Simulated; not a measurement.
# MoCl3, a composed functional: a self-consistent calculation at fixed positions

Program: an electronic-structure code (development build), plane waves with its own PAW datasets. The system is an isolated atom, molecule or cluster in a periodic box.

## Input

Lengths are in Å, energies in eV and positions fractional. Keys for the starting density, mixing and convergence are left out.

```yaml
crystal:
  lattice:
    - [12.675583, 0.0, 0.0]
    - [0.0, 10.103514, 0.0]
    - [0.0, 0.0, 12.506789]
  atoms:
    - { symbol: Mo, position: [0.494575086, 0.523037279, 0.459430762], spin: 2 }
    - { symbol: Cl, position: [0.666590235, 0.41828643, 0.368737629] }
    - { symbol: Cl, position: [0.486732598, 0.5527878, 0.66209048] }
    - { symbol: Cl, position: [0.333409765, 0.58171357, 0.33790952] }
kpoints:
  mp_grid: { grid: [1, 1, 1], shift: [0.0, 0.0, 0.0] }
magnetization:
  spin_polarized: true
scf:
  occupations: { method: gaussian, width: 0.0419 }
hamiltonian:
  pseudopotentials: { kind: paw }
  xc:
    exchange: { pbe: { weight: 1.0, kappa: 1.055, mu: 0.2329 } }
    correlation: pbe
basis:
  ecutwfc: 420
```

## Result

- Free energy: -8221.5158 eV per cell, -2055.3789 eV per atom (its zero depends on the PAW datasets)
- Energy extrapolated to zero smearing: -8221.5158 eV per cell
- Valence electrons: 35
- k-points at the start of the run: 1
- Spin: collinear
- Total spin moment of the cell: about 3.0 μB

Electrons near each atom are the smooth valence density's integral over a sphere (radii in Å: Mo 1.40, Cl 1.28). The spheres may overlap, only waves up to 11 Å⁻¹ are summed, and the values aren't ionic charges. The spin moments are the program's own, from other spheres that don't overlap.

| Atom | Electrons | Spin moment, μB |
|---|---|---|
| Mo 1 | 11.94 | 2.33 |
| Cl 2 | 6.05 | -0.07 |
| Cl 3 | 6.08 | -0.05 |
| Cl 4 | 6.07 | -0.06 |

Long-wave Fourier components of the smooth valence density, as its integral over the cell times exp(-iG·r), in electrons:

| h k l | d, Å | Re | Im |
|---|---|---|---|
| 1 0 0 | 12.676 | -26.7 | -1.00 |
| 0 0 1 | 12.507 | -24.4 | -8.32 |
| 0 1 0 | 10.104 | -30.6 | 4.00 |
| 1 0 1 | 8.903 | 19.2 | 2.64 |
| 1 0 -1 | 8.903 | 19.8 | -3.00 |
| 1 1 0 | 7.901 | 29.5 | -2.93 |
| 1 -1 0 | 7.901 | 18.1 | 4.74 |
| 0 1 1 | 7.859 | 20.7 | 4.45 |
| 0 1 -1 | 7.859 | 22.6 | -9.09 |
| 1 1 1 | 6.680 | -19.6 | -3.77 |
| 1 1 -1 | 6.680 | -22.2 | 8.84 |
| 1 -1 1 | 6.680 | -15.1 | -0.65 |
| 1 -1 -1 | 6.680 | -13.4 | -4.11 |
| 2 0 0 | 6.338 | 11.5 | 1.79 |

This state isn't known to be the ground state.
